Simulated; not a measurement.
# PdSn2, PBE: a self-consistent calculation at fixed positions

Program: an electronic-structure code (development build), plane waves with its own PAW datasets. The cell is a known structure type with other elements put in, at an estimated volume. It was generated, and needn't be a real material.

## Input

Lengths are in Å, energies in eV and positions fractional. Keys for the starting density, mixing and convergence are left out.

```yaml
crystal:
  lattice:
    - [0.0, 3.153995, 3.153995]
    - [3.153995, 0.0, 3.153995]
    - [3.153995, 3.153995, 0.0]
  atoms:
    - { symbol: Pd, position: [0.0, 0.0, 0.0] }
    - { symbol: Sn, position: [0.25, 0.25, 0.25] }
    - { symbol: Sn, position: [0.75, 0.75, 0.75] }
kpoints:
  mp_grid: { grid: [5, 5, 5], shift: [0.0, 0.0, 0.0] }
magnetization:
  spin_polarized: false
scf:
  occupations: { method: fermi_dirac, width: 0.0464 }
  lower_state_search: "off"
hamiltonian:
  pseudopotentials: { kind: paw }
  xc: pbe
basis:
  ecutwfc: 420
```

## Result

- Free energy: -19022.0954 eV per cell, -6340.6985 eV per atom (its zero depends on the PAW datasets)
- Energy extrapolated to zero smearing: -19022.0862 eV per cell
- Valence electrons: 46
- k-points at the start of the run: 10
- Spin: not polarised

Electrons near each atom are the smooth valence density's integral over a sphere (radii in Å: Pd 1.40, Sn 1.40). The spheres may overlap, only waves up to 11 Å⁻¹ are summed, and the values aren't ionic charges.

| Atom | Electrons |
|---|---|
| Pd 1 | 17.57 |
| Sn 2 | 12.35 |
| Sn 3 | 12.35 |

Long-wave Fourier components of the smooth valence density, as the integral over the cell of the density times exp(-iG·r), in electrons:

| h k l | d, Å | Re | Im |
|---|---|---|---|
| 0 0 1 | 3.642 | 13.3 | 0.00 |
| 0 1 0 | 3.642 | 13.3 | 0.00 |
| 1 0 0 | 3.642 | 13.3 | 0.00 |
| 1 1 1 | 3.642 | 13.3 | 0.00 |
| 0 1 1 | 3.154 | -4.88 | 0.00 |
| 1 0 1 | 3.154 | -4.88 | 0.00 |
| 1 1 0 | 3.154 | -4.88 | 0.00 |
| 0 1 -1 | 2.230 | 20.5 | 0.00 |
| 1 0 -1 | 2.230 | 20.5 | 0.00 |
| 1 1 2 | 2.230 | 20.5 | 0.00 |
| 1 -1 0 | 2.230 | 20.5 | 0.00 |
| 1 2 1 | 2.230 | 20.5 | 0.00 |
| 2 1 1 | 2.230 | 20.5 | 0.00 |
| 0 1 2 | 1.902 | 6.74 | 0.00 |

This state isn't known to be the ground state.
